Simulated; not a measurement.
# O8Li2Fe2P2Se, a composed functional: a self-consistent calculation at fixed positions

Program: an electronic-structure code (development build), plane waves with its own PAW datasets. The cell is a crystal's, with a point defect. It was generated, and needn't be a real material.

## Input

Lengths are in Å, energies in eV and positions fractional. Keys for the starting density, mixing and convergence are left out.

```yaml
crystal:
  lattice:
    - [2.933222, 4.350066, -0.059133]
    - [2.903231, -4.330004, 0.017371]
    - [0.046565, 0.057062, -6.403375]
  atoms:
    - { symbol: O, position: [0.654859, 0.746765, 0.745085] }
    - { symbol: O, position: [0.335451, 0.228787, 0.263154] }
    - { symbol: O, position: [0.749114, 0.647349, 0.242419] }
    - { symbol: O, position: [0.261332, 0.320218, 0.75735] }
    - { symbol: Li, position: [0.682668, 0.310551, 0.73939] }
    - { symbol: Li, position: [0.317793, 0.681395, 0.253724] }
    - { symbol: Fe, position: [0.025773, 0.991794, 0.996261] }
    - { symbol: Fe, position: [0.983944, 0.992263, 0.480544] }
    - { symbol: P, position: [0.360798, 0.65166, 0.735514] }
    - { symbol: P, position: [0.617904, 0.34473, 0.242681] }
    - { symbol: O, position: [0.270303, 0.731311, 0.956316] }
    - { symbol: O, position: [0.763245, 0.262609, 0.467416] }
    - { symbol: O, position: [0.759267, 0.246003, 0.059816] }
    - { symbol: O, position: [0.256539, 0.78496, 0.528673] }
    - { symbol: Se, position: [0.461196, 0.441012, 0.980257] }
kpoints:
  mp_grid: { grid: [4, 4, 3], shift: [0.0, 0.5, 0.0] }
magnetization:
  spin_polarized: false
scf:
  occupations: { method: fermi_dirac, width: 0.0779 }
  lower_state_search: "off"
hamiltonian:
  pseudopotentials: { kind: paw }
  xc:
    exchange: { pbe: { weight: 1.0, kappa: 0.616, mu: 0.1732 } }
    correlation: lda
basis:
  ecutwfc: 420
```

## Result

- Free energy: -20947.9586 eV per cell, -1396.5306 eV per atom (its zero depends on the PAW datasets)
- Energy extrapolated to zero smearing: -20947.7935 eV per cell
- Valence electrons: 112
- k-points at the start of the run: 24
- Spin: not polarised

Electrons near each atom are the smooth valence density's integral over a sphere (radii in Å: O 0.95, Li 1.40, Fe 1.40, P 1.39, Se 1.40). The spheres may overlap, only waves up to 11 Å⁻¹ are summed, and the values aren't ionic charges.

| Atom | Electrons |
|---|---|
| O 1 | 6.03 |
| O 2 | 6.13 |
| O 3 | 5.98 |
| O 4 | 5.96 |
| Li 5 | 3.56 |
| Li 6 | 3.28 |
| Fe 7 | 15.24 |
| Fe 8 | 15.21 |
| P 9 | 9.52 |
| P 10 | 10.74 |
| O 11 | 5.89 |
| O 12 | 5.73 |
| O 13 | 5.89 |
| O 14 | 5.74 |
| Se 15 | 16.63 |

Long-wave Fourier components of the smooth valence density, as its integral over the cell times exp(-iG·r), in electrons:

| h k l | d, Å | Re | Im |
|---|---|---|---|
| 0 0 1 | 6.402 | 13.5 | -0.44 |
| 1 0 0 | 4.858 | 1.73 | -4.30 |
| 0 1 0 | 4.828 | 4.99 | -4.37 |
| 1 -1 0 | 4.339 | 31.8 | -4.70 |
| 1 0 1 | 3.911 | -5.17 | -9.68 |
| 0 1 1 | 3.858 | -18.9 | -6.55 |
| 0 1 -1 | 3.851 | -6.52 | -1.81 |
| 1 0 -1 | 3.830 | -19.0 | -2.57 |
| 1 -1 1 | 3.622 | 1.01 | -1.14 |
| 1 -1 -1 | 3.563 | 23.4 | -3.94 |
| 0 0 2 | 3.201 | 24.9 | 5.39 |
| 1 1 0 | 2.918 | 40.1 | 3.45 |
| 1 0 2 | 2.700 | 23.4 | -3.05 |
| 0 1 2 | 2.670 | 18.7 | -1.28 |

This state isn't known to be the ground state.
